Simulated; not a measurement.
# O2S2Pr2Cu2, PBE: a self-consistent calculation at fixed positions

Program: an electronic-structure code (development build), plane waves with its own PAW datasets. The cell is disordered. It was generated, and needn't be a real material.

## Input

Lengths are in Å, energies in eV and positions fractional. Keys for the starting density, mixing and convergence are left out.

```yaml
crystal:
  lattice:
    - [6.274764, 0.174037, 0.933602]
    - [-0.137434, 4.586375, 0.888843]
    - [0.02924, -0.365678, 4.818628]
  atoms:
    - { symbol: O, position: [0.867111, 0.983219, 0.411213] }
    - { symbol: O, position: [0.871118, 0.283511, 0.583476] }
    - { symbol: S, position: [0.7686, 0.640156, 0.210653] }
    - { symbol: S, position: [0.135543, 0.830773, 0.842869] }
    - { symbol: Pr, position: [0.545902, 0.572145, 0.761126] }
    - { symbol: Pr, position: [0.398357, 0.032071, 0.248723] }
    - { symbol: Cu, position: [0.941253, 0.237092, 0.008292] }
    - { symbol: Cu, position: [0.156949, 0.512785, 0.489741] }
kpoints:
  mp_grid: { grid: [3, 4, 4], shift: [0.5, 0.5, 0.0] }
magnetization:
  spin_polarized: false
scf:
  occupations: { method: fermi_dirac }
  lower_state_search: "off"
hamiltonian:
  pseudopotentials: { kind: paw }
  xc: pbe
basis:
  ecutwfc: 420
```

## Result

- Free energy: -30055.5379 eV per cell, -3756.9422 eV per atom (its zero depends on the PAW datasets)
- Energy extrapolated to zero smearing: -30055.1228 eV per cell
- Valence electrons: 88
- k-points at the start of the run: 24
- Spin: not polarised

Electrons near each atom are the smooth valence density's integral over a sphere (radii in Å: O 0.95, S 1.32, Pr 1.40, Cu 1.40). The spheres may overlap, only waves up to 11 Å⁻¹ are summed, and the values aren't ionic charges.

| Atom | Electrons |
|---|---|
| O 1 | 5.43 |
| O 2 | 5.51 |
| S 3 | 5.38 |
| S 4 | 5.32 |
| Pr 5 | 10.50 |
| Pr 6 | 10.44 |
| Cu 7 | 18.48 |
| Cu 8 | 18.49 |

Long-wave Fourier components of the smooth valence density, as its integral over the cell times exp(-iG·r), in electrons:

| h k l | d, Å | Re | Im |
|---|---|---|---|
| 1 0 0 | 6.274 | 19.5 | -2.26 |
| 0 0 1 | 4.747 | -4.98 | -2.71 |
| 0 1 0 | 4.642 | -11.3 | -10.7 |
| 1 0 1 | 4.089 | -0.02 | 11.7 |
| 1 1 0 | 3.747 | 4.36 | -9.75 |
| 1 -1 0 | 3.716 | -11.2 | 23.5 |
| 1 0 -1 | 3.541 | 2.30 | 13.0 |
| 0 1 1 | 3.523 | 11.2 | -22.0 |
| 1 1 1 | 3.238 | 13.9 | -11.9 |
| 0 1 -1 | 3.147 | 15.0 | -0.34 |
| 2 0 0 | 3.137 | 7.88 | 5.71 |
| 1 -1 -1 | 2.929 | 8.23 | -7.37 |
| 1 -1 1 | 2.923 | 2.66 | 0.11 |
| 2 0 1 | 2.817 | 25.9 | 18.5 |

This state isn't known to be the ground state.
